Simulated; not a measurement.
# Mo2Cd2N8, PBE: a self-consistent calculation at fixed positions

Program: an electronic-structure code (development build), plane waves with its own PAW datasets. The cell is disordered. It was generated, and needn't be a real material.

## Input

Lengths are in Å, energies in eV and positions fractional. Keys for the starting density, mixing and convergence are left out.

```yaml
crystal:
  lattice:
    - [5.343388, 0.423373, -0.383561]
    - [0.131819, 6.134441, -0.209526]
    - [-0.365582, 0.976448, 5.246452]
  atoms:
    - { symbol: Mo, position: [0.333267, 0.612944, 0.859057] }
    - { symbol: Mo, position: [0.786943, 0.871672, 0.719132] }
    - { symbol: Cd, position: [0.414415, 0.944939, 0.225067] }
    - { symbol: Cd, position: [0.981001, 0.674577, 0.274811] }
    - { symbol: "N", position: [0.332737, 0.365395, 0.344441] }
    - { symbol: "N", position: [0.742812, 0.275076, 0.519454] }
    - { symbol: "N", position: [0.615616, 0.290492, 0.154577] }
    - { symbol: "N", position: [0.334254, 0.03481, 0.748032] }
    - { symbol: "N", position: [0.803852, 0.468517, 0.925022] }
    - { symbol: "N", position: [0.122462, 0.272741, 0.013165] }
    - { symbol: "N", position: [0.081405, 0.352591, 0.628668] }
    - { symbol: "N", position: [0.565171, 0.574223, 0.475822] }
kpoints:
  mp_grid: { grid: [4, 3, 4], shift: [0.0, 0.5, 0.5] }
magnetization:
  spin_polarized: false
scf:
  occupations: { method: fermi_dirac }
  lower_state_search: "off"
hamiltonian:
  pseudopotentials: { kind: paw }
  xc: pbe
basis:
  ecutwfc: 420
```

## Result

- Free energy: -29462.9898 eV per cell, -2455.2492 eV per atom (its zero depends on the PAW datasets)
- Energy extrapolated to zero smearing: -29462.8147 eV per cell
- Valence electrons: 108
- k-points at the start of the run: 24
- Spin: not polarised

Electrons near each atom are the smooth valence density's integral over a sphere (radii in Å: Mo 1.40, Cd 1.40, N 1.02). The spheres may overlap, only waves up to 11 Å⁻¹ are summed, and the values aren't ionic charges.

| Atom | Electrons |
|---|---|
| Mo 1 | 12.05 |
| Mo 2 | 12.08 |
| Cd 3 | 18.63 |
| Cd 4 | 18.66 |
| N 5 | 4.31 |
| N 6 | 4.30 |
| N 7 | 4.34 |
| N 8 | 4.29 |
| N 9 | 4.35 |
| N 10 | 4.31 |
| N 11 | 4.30 |
| N 12 | 4.37 |

Long-wave Fourier components of the smooth valence density, as its integral over the cell times exp(-iG·r), in electrons:

| h k l | d, Å | Re | Im |
|---|---|---|---|
| 0 1 0 | 6.026 | -4.24 | 18.1 |
| 1 0 0 | 5.292 | -4.16 | -5.23 |
| 0 0 1 | 5.238 | 1.50 | -12.6 |
| 0 1 1 | 4.315 | 5.59 | -2.27 |
| 1 1 0 | 4.244 | -16.8 | 4.08 |
| 1 0 -1 | 4.017 | 3.66 | -10.4 |
| 1 -1 0 | 3.754 | -13.3 | -6.75 |
| 0 1 -1 | 3.670 | -5.51 | 3.10 |
| 1 0 1 | 3.485 | -9.22 | -6.43 |
| 1 -1 -1 | 3.391 | 19.9 | -17.8 |
| 1 1 1 | 3.299 | 2.15 | 7.23 |
| 1 1 -1 | 3.295 | 0.60 | -17.3 |
| 0 2 0 | 3.013 | 0.71 | 4.64 |
| 0 2 1 | 2.817 | 1.46 | 1.37 |

This state isn't known to be the ground state.
